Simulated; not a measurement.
# Be2F8W4, a composed functional +U: a self-consistent calculation at fixed positions

Program: an electronic-structure code (development build), plane waves with its own PAW datasets. The cell is a slab in vacuum. It was generated, and needn't be a real material.

## Input

Lengths are in Å, energies in eV and positions fractional. Keys for the starting density, mixing and convergence are left out.

```yaml
crystal:
  lattice:
    - [5.282832, 0.0, 0.0]
    - [-0.313222, -8.437274, 0.0]
    - [0.0, 0.0, 13.577383]
  atoms:
    - { symbol: Be, position: [0.999571, 0.008906, 0.052251] }
    - { symbol: Be, position: [0.483128, 0.511173, 0.047084] }
    - { symbol: F, position: [0.247578, 0.473144, 0.1667] }
    - { symbol: F, position: [0.223675, 0.966099, 0.147264] }
    - { symbol: F, position: [0.721135, 0.55153, 0.143521] }
    - { symbol: F, position: [0.765772, 0.073118, 0.183573] }
    - { symbol: W, position: [0.425911, 0.197477, 0.158851] }
    - { symbol: W, position: [0.057533, 0.683307, 0.165958] }
    - { symbol: W, position: [0.573086, 0.81955, 0.165839] }
    - { symbol: W, position: [0.894248, 0.325, 0.166925] }
    - { symbol: F, position: [0.137465, 0.204586, 0.053879] }
    - { symbol: F, position: [0.375026, 0.692987, 0.046231] }
    - { symbol: F, position: [0.878005, 0.826035, 0.050539] }
    - { symbol: F, position: [0.609131, 0.316299, 0.042714] }
kpoints:
  mp_grid: { grid: [4, 2, 1], shift: [0.5, 0.5, 0.0] }
magnetization:
  spin_polarized: false
scf:
  occupations: { method: gaussian, width: 0.19 }
  lower_state_search: "off"
hamiltonian:
  pseudopotentials: { kind: paw }
  xc:
    exchange: { pbe: { weight: 1.0, kappa: 1.086, mu: 0.2099 } }
    correlation: pbe
  hubbard:
    projectors: all-electron-ortho-atomic
    sites: [{ species: W, l: d, u_eff: 0.87 }]
basis:
  ecutwfc: 420
```

## Result

- Free energy: -48136.9615 eV per cell, -3438.3544 eV per atom (its zero depends on the PAW datasets)
- Energy extrapolated to zero smearing: -48136.8575 eV per cell
- Valence electrons: 116
- k-points at the start of the run: 4
- Spin: not polarised

Electrons near each atom are the smooth valence density's integral over a sphere (radii in Å: Be 1.31, F 0.96, W 1.40). The spheres may overlap, only waves up to 11 Å⁻¹ are summed, and the values aren't ionic charges.

| Atom | Electrons |
|---|---|
| Be 1 | 2.51 |
| Be 2 | 2.43 |
| F 3 | 6.74 |
| F 4 | 6.75 |
| F 5 | 6.78 |
| F 6 | 6.72 |
| W 7 | 12.40 |
| W 8 | 12.30 |
| W 9 | 12.17 |
| W 10 | 12.28 |
| F 11 | 6.74 |
| F 12 | 6.74 |
| F 13 | 6.74 |
| F 14 | 6.73 |

Eigenvalues of the Hubbard occupation matrices (for one spin):

- W 7 5d: 0.16 0.25 0.50 0.64 0.75
- W 8 5d: 0.20 0.23 0.46 0.62 0.78
- W 9 5d: 0.15 0.19 0.51 0.67 0.82
- W 10 5d: 0.19 0.20 0.47 0.65 0.81

Long-wave Fourier components of the smooth valence density, as its integral over the cell times exp(-iG·r), in electrons:

| h k l | d, Å | Re | Im |
|---|---|---|---|
| 0 0 1 | 13.577 | 71.9 | -79.0 |
| 0 1 0 | 8.437 | -1.97 | -1.07 |
| 0 1 1 | 7.166 | -2.39 | 0.70 |
| 0 1 -1 | 7.166 | -0.62 | -1.50 |
| 0 0 2 | 6.789 | -10.2 | -82.6 |
| 0 1 2 | 5.289 | -0.81 | 2.29 |
| 0 1 -2 | 5.289 | 0.10 | -0.89 |
| 1 0 0 | 5.279 | -0.83 | 1.83 |
| 1 0 1 | 4.920 | 0.83 | -0.64 |
| 1 0 -1 | 4.920 | -3.61 | 0.27 |
| 1 -1 0 | 4.552 | -4.28 | -2.16 |
| 0 0 3 | 4.526 | -47.9 | -25.6 |
| 1 1 0 | 4.402 | -2.22 | 1.43 |
| 1 -1 1 | 4.316 | 1.80 | 5.34 |

This state isn't known to be the ground state.
